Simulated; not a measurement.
# CdIn2Te4, PBE: a self-consistent calculation at fixed positions

Program: an electronic-structure code (development build), plane waves with its own PAW datasets. The cell is strained, with displaced atoms. It was generated, and needn't be a real material.

## Input

Lengths are in Å, energies in eV and positions fractional. Keys for the starting density, mixing and convergence are left out.

```yaml
crystal:
  lattice:
    - [0.115038, 6.185401, 0.084564]
    - [6.166685, 0.115038, -0.027097]
    - [3.167939, 3.065717, -6.028737]
  atoms:
    - { symbol: Cd, position: [0.990897, 0.017477, 0.990465] }
    - { symbol: In, position: [0.51636, 0.520399, 0.99859] }
    - { symbol: In, position: [0.749096, 0.256217, 0.49058] }
    - { symbol: Te, position: [0.360641, 0.393603, 0.758577] }
    - { symbol: Te, position: [0.583631, 0.08492, 0.267655] }
    - { symbol: Te, position: [0.923211, 0.890661, 0.737748] }
    - { symbol: Te, position: [0.104671, 0.653999, 0.262736] }
kpoints:
  mp_grid: { grid: [3, 4, 3], shift: [0.0, 0.0, 0.0] }
magnetization:
  spin_polarized: false
scf:
  occupations: { method: fermi_dirac }
  lower_state_search: "off"
hamiltonian:
  pseudopotentials: { kind: paw }
  xc: pbe
basis:
  ecutwfc: 420
```

## Result

- Free energy: -47371.4437 eV per cell, -6767.3491 eV per atom (its zero depends on the PAW datasets)
- Energy extrapolated to zero smearing: -47371.4431 eV per cell
- Valence electrons: 110
- k-points at the start of the run: 19
- Spin: not polarised

Electrons near each atom are the smooth valence density's integral over a sphere (radii in Å: Cd 1.40, In 1.40, Te 1.40). The spheres may overlap, only waves up to 11 Å⁻¹ are summed, and the values aren't ionic charges.

| Atom | Electrons |
|---|---|
| Cd 1 | 19.04 |
| In 2 | 11.50 |
| In 3 | 11.50 |
| Te 4 | 14.20 |
| Te 5 | 14.18 |
| Te 6 | 14.24 |
| Te 7 | 14.21 |

Long-wave Fourier components of the smooth valence density, as its integral over the cell times exp(-iG·r), in electrons:

| h k l | d, Å | Re | Im |
|---|---|---|---|
| 0 0 1 | 6.056 | 14.9 | 0.59 |
| 1 0 0 | 5.568 | 9.05 | 7.21 |
| 0 1 1 | 5.514 | 8.64 | 5.75 |
| 0 1 0 | 5.472 | 10.1 | -6.78 |
| 1 0 1 | 5.444 | 9.01 | -4.49 |
| 1 1 1 | 4.448 | 15.6 | 5.74 |
| 1 -1 0 | 4.285 | 15.9 | -1.24 |
| 1 1 0 | 3.607 | 31.9 | 38.2 |
| 1 1 2 | 3.563 | 28.6 | -42.1 |
| 1 -1 -1 | 3.541 | 37.1 | -39.6 |
| 1 -1 1 | 3.455 | 29.5 | 46.0 |
| 1 0 -1 | 3.424 | 3.08 | -11.5 |
| 0 1 2 | 3.392 | 5.71 | -11.5 |
| 0 1 -1 | 3.362 | 2.25 | 8.94 |

This state isn't known to be the ground state.
